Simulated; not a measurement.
# HgLu, r2SCAN +U: a self-consistent calculation at fixed positions

Program: an electronic-structure code (development build), plane waves with its own PAW datasets. The cell matches entry 1523433 of the Crystallography Open Database, at 1.026 times its volume per atom.

## Input

Lengths are in Å, energies in eV and positions fractional. Keys for the starting density, mixing and convergence are left out.

```yaml
crystal:
  lattice:
    - [3.63802, 0.0, 0.0]
    - [0.0, 3.63802, 0.0]
    - [0.0, 0.0, 3.63802]
  atoms:
    - { symbol: Hg, position: [0.0, 0.0, 0.0] }
    - { symbol: Lu, position: [0.5, 0.5, 0.5] }
kpoints:
  mp_grid: { grid: [5, 5, 5], shift: [0.5, 0.5, 0.5] }
magnetization:
  spin_polarized: false
scf:
  occupations: { method: gaussian, width: 0.2638 }
  lower_state_search: "off"
hamiltonian:
  pseudopotentials: { kind: paw }
  xc: r2scan
  hubbard:
    projectors: all-electron-ortho-atomic
    sites: [{ species: Hg, l: d, u_eff: 7.73 }]
basis:
  ecutwfc: 500
```

## Result

- Free energy: -28572.1230 eV per cell, -14286.0615 eV per atom (its zero depends on the PAW datasets)
- Energy extrapolated to zero smearing: -28572.1060 eV per cell
- Valence electrons: 45
- k-points at the start of the run: 10
- Spin: not polarised

Electrons near each atom are the smooth valence density's integral over a sphere (radii in Å: Hg 1.40, Lu 1.40). The spheres may overlap, only waves up to 11 Å⁻¹ are summed, and the values aren't ionic charges.

| Atom | Electrons |
|---|---|
| Hg 1 | 18.82 |
| Lu 2 | 22.73 |

Eigenvalues of the Hubbard occupation matrices (for one spin):

- Hg 1 5d: 0.99 0.99 0.99 0.99 0.99

Long-wave Fourier components of the smooth valence density, as its integral over the cell times exp(-iG·r), in electrons:

| h k l | d, Å | Re | Im |
|---|---|---|---|
| 0 0 1 | 3.638 | -4.44 | 0.00 |
| 0 1 0 | 3.638 | -4.44 | 0.00 |
| 1 0 0 | 3.638 | -4.44 | 0.00 |
| 0 1 1 | 2.572 | 26.3 | 0.00 |
| 0 1 -1 | 2.572 | 26.3 | 0.00 |
| 1 0 1 | 2.572 | 26.3 | 0.00 |
| 1 0 -1 | 2.572 | 26.3 | 0.00 |
| 1 1 0 | 2.572 | 26.3 | 0.00 |
| 1 -1 0 | 2.572 | 26.3 | 0.00 |
| 1 1 1 | 2.100 | -5.00 | 0.00 |
| 1 1 -1 | 2.100 | -5.00 | 0.00 |
| 1 -1 1 | 2.100 | -5.00 | 0.00 |
| 1 -1 -1 | 2.100 | -5.00 | 0.00 |
| 0 0 2 | 1.819 | 17.9 | 0.00 |

This state isn't known to be the ground state.
